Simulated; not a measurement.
# Tl4Zr2S6, PBE: a self-consistent calculation at fixed positions

Program: an electronic-structure code (development build), plane waves with its own PAW datasets. The cell is a slab in vacuum. It was generated, and needn't be a real material.

## Input

Lengths are in Å, energies in eV and positions fractional. Keys for the starting density, mixing and convergence are left out.

```yaml
crystal:
  lattice:
    - [7.780627, 0.0, 0.0]
    - [-1.450778, -10.453891, 0.0]
    - [0.0, 0.0, 19.06635566]
  atoms:
    - { symbol: Tl, position: [0.067557, 0.654078, 0.45634147] }
    - { symbol: Tl, position: [0.957195, 0.341846, 0.54789047] }
    - { symbol: Tl, position: [0.761829, 0.00378, 0.4558381] }
    - { symbol: Tl, position: [0.256026, 0.997476, 0.54876913] }
    - { symbol: Zr, position: [0.4054, 0.333071, 0.45233387] }
    - { symbol: Zr, position: [0.596996, 0.656349, 0.54878367] }
    - { symbol: S, position: [0.131154, 0.192754, 0.44581147] }
    - { symbol: S, position: [0.876738, 0.803475, 0.55418853] }
    - { symbol: S, position: [0.465108, 0.790526, 0.44842458] }
    - { symbol: S, position: [0.551679, 0.209105, 0.5467314] }
    - { symbol: S, position: [0.703294, 0.519365, 0.45526687] }
    - { symbol: S, position: [0.321181, 0.487871, 0.54982088] }
kpoints:
  mp_grid: { grid: [3, 2, 1], shift: [0.0, 0.5, 0.0] }
magnetization:
  spin_polarized: false
scf:
  occupations: { method: fermi_dirac, width: 0.0736 }
  lower_state_search: "off"
hamiltonian:
  pseudopotentials: { kind: paw }
  xc: pbe
efield:
  axis: 3
  dipole_correction: true
basis:
  ecutwfc: 420
```

## Result

- Free energy: -59563.2563 eV per cell, -4963.6047 eV per atom (its zero depends on the PAW datasets)
- Energy extrapolated to zero smearing: -59563.2562 eV per cell
- Valence electrons: 112
- k-points at the start of the run: 3
- Spin: not polarised

Electrons near each atom are the smooth valence density's integral over a sphere (radii in Å: Tl 1.40, Zr 1.40, S 1.32). The spheres may overlap, only waves up to 11 Å⁻¹ are summed, and the values aren't ionic charges.

| Atom | Electrons |
|---|---|
| Tl 1 | 11.14 |
| Tl 2 | 11.14 |
| Tl 3 | 11.14 |
| Tl 4 | 11.13 |
| Zr 5 | 9.86 |
| Zr 6 | 9.89 |
| S 7 | 5.27 |
| S 8 | 5.24 |
| S 9 | 5.13 |
| S 10 | 5.16 |
| S 11 | 5.26 |
| S 12 | 5.28 |

Long-wave Fourier components of the smooth valence density, as the integral over the cell of the density times exp(-iG·r), in electrons:

| h k l | d, Å | Re | Im |
|---|---|---|---|
| 0 0 1 | 19.066 | -105 | 0.76 |
| 0 1 0 | 10.454 | -5.29 | -0.26 |
| 0 0 2 | 9.533 | 85.5 | -1.26 |
| 0 1 1 | 9.166 | 5.33 | 0.00 |
| 0 1 -1 | 9.166 | 4.70 | 0.50 |
| 1 0 0 | 7.707 | -1.71 | -0.87 |
| 1 0 1 | 7.145 | 2.05 | 0.75 |
| 1 0 -1 | 7.145 | 1.14 | 0.68 |
| 0 1 2 | 7.044 | -4.93 | 0.21 |
| 0 1 -2 | 7.044 | -3.55 | -0.63 |
| 1 -1 0 | 6.656 | 9.17 | 0.56 |
| 0 0 3 | 6.356 | -58.6 | 1.34 |
| 1 -1 1 | 6.284 | -6.46 | -0.43 |
| 1 -1 -1 | 6.284 | -10.3 | -0.55 |

This state isn't known to be the ground state.
